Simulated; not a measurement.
# O6Na4K2B2, a composed functional: a self-consistent calculation at fixed positions

Program: an electronic-structure code (development build), plane waves with its own PAW datasets. The cell is strained, with displaced atoms. It was generated, and needn't be a real material.

## Input

Lengths are in Å, energies in eV and positions fractional. Keys for the starting density, mixing and convergence are left out.

```yaml
crystal:
  lattice:
    - [6.148922, -0.067146, -0.020434]
    - [-0.062287, 5.715228, 0.044934]
    - [-0.018841, 0.044662, 5.756265]
  atoms:
    - { symbol: O, position: [0.250698, 0.748847, 0.039182] }
    - { symbol: O, position: [0.74897, 0.249388, 0.96098] }
    - { symbol: Na, position: [0.475961, 0.749832, 0.366231] }
    - { symbol: Na, position: [0.023928, 0.755148, 0.371142] }
    - { symbol: Na, position: [0.975832, 0.254427, 0.629473] }
    - { symbol: Na, position: [0.519658, 0.251599, 0.63336] }
    - { symbol: O, position: [0.252194, 0.962219, 0.654832] }
    - { symbol: O, position: [0.251562, 0.539013, 0.655823] }
    - { symbol: O, position: [0.752527, 0.03147, 0.346625] }
    - { symbol: O, position: [0.746704, 0.466207, 0.347454] }
    - { symbol: K, position: [0.746023, 0.749487, 0.918608] }
    - { symbol: K, position: [0.25223, 0.257506, 0.076641] }
    - { symbol: B, position: [0.250887, 0.753367, 0.797313] }
    - { symbol: B, position: [0.751792, 0.249794, 0.205443] }
kpoints:
  mp_grid: { grid: [3, 3, 3], shift: [0.5, 0.0, 0.0] }
magnetization:
  spin_polarized: false
scf:
  occupations: { method: fermi_dirac, width: 0.1112 }
  lower_state_search: "off"
hamiltonian:
  pseudopotentials: { kind: paw }
  xc:
    exchange: { pbe: { weight: 1.0, kappa: 0.665, mu: 0.1402 } }
    correlation: lda
basis:
  ecutwfc: 420
```

## Result

- Free energy: -12761.7973 eV per cell, -911.5569 eV per atom (its zero depends on the PAW datasets)
- Energy extrapolated to zero smearing: -12761.7973 eV per cell
- Valence electrons: 96
- k-points at the start of the run: 14
- Spin: not polarised

Electrons near each atom are the smooth valence density's integral over a sphere (radii in Å: O 0.95, Na 1.40, K 1.40, B 1.15). The spheres may overlap, only waves up to 11 Å⁻¹ are summed, and the values aren't ionic charges.

| Atom | Electrons |
|---|---|
| O 1 | 5.82 |
| O 2 | 5.80 |
| Na 3 | 8.43 |
| Na 4 | 8.42 |
| Na 5 | 8.41 |
| Na 6 | 8.42 |
| O 7 | 5.80 |
| O 8 | 5.77 |
| O 9 | 5.76 |
| O 10 | 5.75 |
| K 11 | 7.84 |
| K 12 | 7.84 |
| B 13 | 4.69 |
| B 14 | 4.45 |

Long-wave Fourier components of the smooth valence density, as its integral over the cell times exp(-iG·r), in electrons:

| h k l | d, Å | Re | Im |
|---|---|---|---|
| 1 0 0 | 6.148 | -0.54 | -0.21 |
| 0 0 1 | 5.756 | -9.50 | 0.29 |
| 0 1 0 | 5.714 | -0.38 | 0.42 |
| 1 -1 0 | 4.231 | -10.3 | 0.33 |
| 1 0 -1 | 4.215 | -9.84 | 0.02 |
| 1 0 1 | 4.188 | 8.89 | -0.27 |
| 1 1 0 | 4.141 | 10.8 | 0.16 |
| 0 1 1 | 4.087 | 11.2 | -0.49 |
| 0 1 -1 | 4.024 | -11.7 | 0.00 |
| 1 -1 -1 | 3.435 | 4.23 | 0.87 |
| 1 -1 1 | 3.384 | 4.89 | 0.00 |
| 1 1 1 | 3.372 | -4.84 | -0.15 |
| 1 1 -1 | 3.350 | -4.85 | 0.67 |
| 2 0 0 | 3.074 | -15.0 | 0.46 |

This state isn't known to be the ground state.
